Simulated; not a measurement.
# ReO6SbSr2, PBE: a self-consistent calculation at fixed positions

Program: an electronic-structure code (development build), plane waves with its own PAW datasets. The cell is a known structure type with other elements put in, then strained and with its atoms displaced. It was generated, and needn't be a real material.

## Input

Lengths are in Å, energies in eV and positions fractional. Keys for the starting density, mixing and convergence are left out.

```yaml
crystal:
  lattice:
    - [-0.14361, 3.980525, 3.899927]
    - [3.912262, -0.092781, 3.849098]
    - [4.085111, 4.102545, -0.26563]
  atoms:
    - { symbol: Re, position: [0.010772, 0.99602, 0.975325] }
    - { symbol: O, position: [0.733258, 0.27425, 0.228391] }
    - { symbol: O, position: [0.233206, 0.760996, 0.219523] }
    - { symbol: O, position: [0.217065, 0.732424, 0.763092] }
    - { symbol: O, position: [0.758886, 0.232385, 0.74294] }
    - { symbol: O, position: [0.250701, 0.262416, 0.717857] }
    - { symbol: O, position: [0.731602, 0.732824, 0.248928] }
    - { symbol: Sb, position: [0.508678, 0.490319, 0.477788] }
    - { symbol: Sr, position: [0.248909, 0.277636, 0.244262] }
    - { symbol: Sr, position: [0.757934, 0.738919, 0.75841] }
kpoints:
  mp_grid: { grid: [4, 4, 4], shift: [0.5, 0.5, 0.5] }
magnetization:
  spin_polarized: false
scf:
  occupations: { method: fermi_dirac }
  lower_state_search: "off"
hamiltonian:
  pseudopotentials: { kind: paw }
  xc: pbe
basis:
  ecutwfc: 420
```

## Result

- Free energy: -27847.6318 eV per cell, -2784.7632 eV per atom (its zero depends on the PAW datasets)
- Energy extrapolated to zero smearing: -27847.5090 eV per cell
- Valence electrons: 86
- k-points at the start of the run: 32
- Spin: not polarised

Electrons near each atom are the smooth valence density's integral over a sphere (radii in Å: Re 1.40, O 0.95, Sb 1.40, Sr 1.40). The spheres may overlap, only waves up to 11 Å⁻¹ are summed, and the values aren't ionic charges.

| Atom | Electrons |
|---|---|
| Re 1 | 14.20 |
| O 2 | 5.77 |
| O 3 | 5.75 |
| O 4 | 5.74 |
| O 5 | 5.74 |
| O 6 | 5.77 |
| O 7 | 5.78 |
| Sb 8 | 14.02 |
| Sr 9 | 8.04 |
| Sr 10 | 8.03 |

Long-wave Fourier components of the smooth valence density, as its integral over the cell times exp(-iG·r), in electrons:

| h k l | d, Å | Re | Im |
|---|---|---|---|
| 0 0 1 | 4.898 | 1.41 | 0.16 |
| 1 0 0 | 4.706 | 0.99 | -0.05 |
| 0 1 0 | 4.626 | -3.30 | -0.27 |
| 1 1 1 | 4.485 | -0.20 | -0.54 |
| 1 0 1 | 4.084 | 19.1 | 4.32 |
| 0 1 1 | 4.061 | 18.6 | 7.36 |
| 1 1 0 | 3.994 | 18.9 | 1.67 |
| 1 0 -1 | 2.966 | 16.8 | -5.13 |
| 0 1 -1 | 2.934 | 16.6 | -0.87 |
| 1 1 2 | 2.885 | 15.9 | 1.97 |
| 1 -1 0 | 2.874 | 16.3 | -2.65 |
| 2 1 1 | 2.783 | 15.5 | -0.69 |
| 1 2 1 | 2.743 | 15.1 | 0.35 |
| 0 1 2 | 2.517 | -1.64 | -0.37 |

This state isn't known to be the ground state.
